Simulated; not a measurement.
# Br8W2Co2, PBE: a self-consistent calculation at fixed positions

Program: an electronic-structure code (development build), plane waves with its own PAW datasets. The cell is a known structure type with other elements put in, then strained and with its atoms displaced. It was generated, and needn't be a real material.

## Input

Lengths are in Å, energies in eV and positions fractional. Keys for the starting density, mixing and convergence are left out.

```yaml
crystal:
  lattice:
    - [6.408579, 0.06678, 0.001327]
    - [0.08133, 7.810056, -0.136345]
    - [0.001407, -0.118705, 6.865587]
  atoms:
    - { symbol: Br, position: [0.269101, 0.392118, 0.403241] }
    - { symbol: Br, position: [0.728312, 0.388972, 0.106865] }
    - { symbol: Br, position: [0.752965, 0.627022, 0.614457] }
    - { symbol: Br, position: [0.249926, 0.60901, 0.897113] }
    - { symbol: W, position: [0.985681, 0.172171, 0.252426] }
    - { symbol: W, position: [0.002465, 0.819413, 0.751789] }
    - { symbol: Br, position: [0.221066, 0.122564, 0.937534] }
    - { symbol: Br, position: [0.807149, 0.111825, 0.59182] }
    - { symbol: Br, position: [0.792183, 0.892342, 0.064149] }
    - { symbol: Br, position: [0.232908, 0.895378, 0.429792] }
    - { symbol: Co, position: [0.490836, 0.683472, 0.249052] }
    - { symbol: Co, position: [0.489454, 0.337728, 0.748701] }
kpoints:
  mp_grid: { grid: [3, 3, 3], shift: [0.5, 0.0, 0.0] }
magnetization:
  spin_polarized: false
scf:
  occupations: { method: fermi_dirac }
  lower_state_search: "off"
hamiltonian:
  pseudopotentials: { kind: paw }
  xc: pbe
basis:
  ecutwfc: 420
```

## Result

- Free energy: -53283.0750 eV per cell, -4440.2563 eV per atom (its zero depends on the PAW datasets)
- Energy extrapolated to zero smearing: -53282.6694 eV per cell
- Valence electrons: 118
- k-points at the start of the run: 14
- Spin: not polarised

Electrons near each atom are the smooth valence density's integral over a sphere (radii in Å: Br 1.40, W 1.40, Co 1.39). The spheres may overlap, only waves up to 11 Å⁻¹ are summed, and the values aren't ionic charges.

| Atom | Electrons |
|---|---|
| Br 1 | 6.00 |
| Br 2 | 6.03 |
| Br 3 | 6.12 |
| Br 4 | 6.08 |
| W 5 | 12.04 |
| W 6 | 12.22 |
| Br 7 | 6.05 |
| Br 8 | 6.06 |
| Br 9 | 6.08 |
| Br 10 | 6.05 |
| Co 11 | 15.93 |
| Co 12 | 15.92 |

Long-wave Fourier components of the smooth valence density, as its integral over the cell times exp(-iG·r), in electrons:

| h k l | d, Å | Re | Im |
|---|---|---|---|
| 0 1 0 | 7.805 | -3.69 | 1.09 |
| 0 0 1 | 6.862 | 0.55 | 1.02 |
| 1 0 0 | 6.407 | -3.87 | -1.57 |
| 0 1 -1 | 5.245 | -4.72 | 1.98 |
| 0 1 1 | 5.067 | 4.63 | -2.13 |
| 1 1 0 | 5.004 | 27.9 | 1.24 |
| 1 -1 0 | 4.903 | 27.3 | 1.94 |
| 1 0 1 | 4.686 | 0.27 | 2.06 |
| 1 0 -1 | 4.681 | -0.31 | -0.77 |
| 1 1 -1 | 4.085 | 40.3 | 2.52 |
| 1 -1 1 | 4.032 | 40.4 | 3.06 |
| 1 1 1 | 4.002 | -41.2 | -0.59 |
| 1 -1 -1 | 3.947 | -38.4 | -4.06 |
| 0 2 0 | 3.903 | -21.9 | 1.28 |

This state isn't known to be the ground state.
